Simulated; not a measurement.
# Ge8Ce4, PBE: a self-consistent calculation at fixed positions

Program: an electronic-structure code (development build), plane waves with its own PAW datasets. The cell matches entry 1529991 of the Crystallography Open Database, at 0.962 times its volume per atom.

## Input

Lengths are in Å, energies in eV and positions fractional. Keys for the starting density, mixing and convergence are left out.

```yaml
crystal:
  lattice:
    - [-4.15539404, 4.15539404, 13.99805185]
    - [2.07769702, -2.07769702, 6.99902592]
    - [2.07769702, 2.07769702, -6.99902592]
  atoms:
    - { symbol: Ge, position: [0.2075, 0.415, 0.0] }
    - { symbol: Ge, position: [0.7075, 0.415, 0.0] }
    - { symbol: Ge, position: [0.0825, 0.665, 0.5] }
    - { symbol: Ge, position: [0.5825, 0.665, 0.5] }
    - { symbol: Ge, position: [0.1675, 0.835, 0.5] }
    - { symbol: Ge, position: [0.6675, 0.835, 0.5] }
    - { symbol: Ge, position: [0.2925, 0.585, 0.0] }
    - { symbol: Ge, position: [0.7925, 0.585, 0.0] }
    - { symbol: Ce, position: [0.0, 0.0, 0.0] }
    - { symbol: Ce, position: [0.5, 0.0, 0.0] }
    - { symbol: Ce, position: [0.375, 0.25, 0.5] }
    - { symbol: Ce, position: [0.875, 0.25, 0.5] }
kpoints:
  mp_grid: { grid: [3, 5, 6], shift: [0.0, 0.5, 0.0] }
magnetization:
  spin_polarized: true
scf:
  occupations: { method: fermi_dirac }
hamiltonian:
  pseudopotentials: { kind: paw }
  xc: pbe
basis:
  ecutwfc: 420
```

## Result

- Free energy: -60668.1414 eV per cell, -5055.6785 eV per atom (its zero depends on the PAW datasets)
- Energy extrapolated to zero smearing: -60667.7990 eV per cell
- Valence electrons: 160
- k-points at the start of the run: 46
- Spin: collinear
- Total spin moment of the cell: about 1.4 μB

Electrons near each atom are the smooth valence density's integral over a sphere (radii in Å: Ge 1.40, Ce 1.40). The spheres may overlap, only waves up to 11 Å⁻¹ are summed, and the values aren't ionic charges. The spin moments are the program's own, from other spheres that don't overlap.

| Atom | Electrons | Spin moment, μB |
|---|---|---|
| Ge 1 | 13.33 | 0.00 |
| Ge 2 | 13.33 | 0.00 |
| Ge 3 | 13.33 | 0.00 |
| Ge 4 | 13.33 | 0.00 |
| Ge 5 | 13.33 | 0.00 |
| Ge 6 | 13.33 | 0.00 |
| Ge 7 | 13.33 | 0.00 |
| Ge 8 | 13.33 | 0.00 |
| Ce 9 | 9.55 | 0.30 |
| Ce 10 | 9.55 | 0.30 |
| Ce 11 | 9.55 | 0.30 |
| Ce 12 | 9.55 | 0.30 |

Long-wave Fourier components of the smooth valence density, as its integral over the cell times exp(-iG·r), in electrons:

| h k l | d, Å | Re | Im |
|---|---|---|---|
| 2 0 0 | 3.984 | -24.8 | -24.8 |
| 0 1 0 | 3.984 | -24.8 | 24.8 |
| 2 0 -1 | 3.984 | -24.8 | 24.8 |
| 0 1 -1 | 3.984 | -24.8 | -24.8 |
| 4 2 -2 | 3.499 | -22.1 | 0.00 |
| 4 1 -1 | 3.103 | 10.8 | -10.8 |
| 2 2 -1 | 3.103 | 10.8 | 10.8 |
| 4 1 -2 | 3.103 | 10.8 | 10.8 |
| 2 2 -2 | 3.103 | 10.8 | -10.8 |
| 2 1 0 | 2.709 | 49.9 | 0.00 |
| 4 0 -1 | 2.709 | 49.9 | 0.00 |
| 0 2 -1 | 2.709 | 49.9 | 0.00 |
| 2 1 -2 | 2.709 | 49.9 | 0.00 |
| 6 2 -2 | 2.322 | 34.4 | 34.4 |

This state isn't known to be the ground state. An open f shell has many self-consistent states, and a run often ends in a higher one.
